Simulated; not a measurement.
# Sb2Ag2Br2S4, a composed functional: a self-consistent calculation at fixed positions

Program: an electronic-structure code (development build), plane waves with its own PAW datasets. The cell is a known structure type with other elements put in, then strained and with its atoms displaced. It was generated, and needn't be a real material.

## Input

Lengths are in Å, energies in eV and positions fractional. Keys for the starting density, mixing and convergence are left out.

```yaml
crystal:
  lattice:
    - [-0.035972, 3.910166, 0.069222]
    - [6.217952, -2.01428, -0.100055]
    - [0.277085, -0.171803, -9.197245]
  atoms:
    - { symbol: Sb, position: [0.22397, 0.570104, 0.338156] }
    - { symbol: Sb, position: [0.769657, 0.39816, 0.692447] }
    - { symbol: Ag, position: [0.081537, 0.98413, 0.989117] }
    - { symbol: Ag, position: [0.063235, 0.991591, 0.539583] }
    - { symbol: Br, position: [0.394446, 0.753701, 0.942914] }
    - { symbol: Br, position: [0.638814, 0.311261, 0.049306] }
    - { symbol: S, position: [0.31121, 0.714382, 0.553375] }
    - { symbol: S, position: [0.700066, 0.296587, 0.430601] }
    - { symbol: S, position: [0.949888, 0.86725, 0.26347] }
    - { symbol: S, position: [0.063617, 0.158214, 0.767921] }
kpoints:
  mp_grid: { grid: [5, 3, 2], shift: [0.5, 0.0, 0.0] }
magnetization:
  spin_polarized: false
scf:
  occupations: { method: fermi_dirac }
  lower_state_search: "off"
hamiltonian:
  pseudopotentials: { kind: paw }
  xc:
    exchange: { pbe: { weight: 1.0, kappa: 1.252, mu: 0.2155 } }
    correlation: pbe
basis:
  ecutwfc: 420
```

## Result

- Free energy: -37344.6672 eV per cell, -3734.4667 eV per atom (its zero depends on the PAW datasets)
- Energy extrapolated to zero smearing: -37344.5633 eV per cell
- Valence electrons: 106
- k-points at the start of the run: 16
- Spin: not polarised

Electrons near each atom are the smooth valence density's integral over a sphere (radii in Å: Sb 1.40, Ag 1.40, Br 1.40, S 1.32). The spheres may overlap, only waves up to 11 Å⁻¹ are summed, and the values aren't ionic charges.

| Atom | Electrons |
|---|---|
| Sb 1 | 13.24 |
| Sb 2 | 13.08 |
| Ag 3 | 18.32 |
| Ag 4 | 18.14 |
| Br 5 | 6.24 |
| Br 6 | 6.05 |
| S 7 | 5.61 |
| S 8 | 5.39 |
| S 9 | 5.20 |
| S 10 | 5.59 |

Long-wave Fourier components of the smooth valence density, as its integral over the cell times exp(-iG·r), in electrons:

| h k l | d, Å | Re | Im |
|---|---|---|---|
| 0 0 1 | 9.189 | -9.63 | 6.56 |
| 0 1 0 | 6.194 | 13.5 | 0.46 |
| 0 1 1 | 5.235 | 21.3 | 5.51 |
| 0 1 -1 | 5.043 | -1.36 | -5.65 |
| 0 0 2 | 4.595 | 20.9 | -0.08 |
| 0 1 2 | 3.763 | 22.9 | -0.77 |
| 1 -1 0 | 3.745 | 7.61 | -13.6 |
| 1 0 0 | 3.708 | 27.0 | -12.1 |
| 0 1 -2 | 3.621 | 37.5 | 11.6 |
| 1 -1 -1 | 3.526 | -2.97 | -6.11 |
| 1 0 -1 | 3.465 | 5.01 | -2.97 |
| 1 -1 1 | 3.413 | 14.4 | -1.82 |
| 1 0 1 | 3.413 | -13.8 | 3.82 |
| 0 2 0 | 3.097 | 22.4 | 8.39 |

This state isn't known to be the ground state.
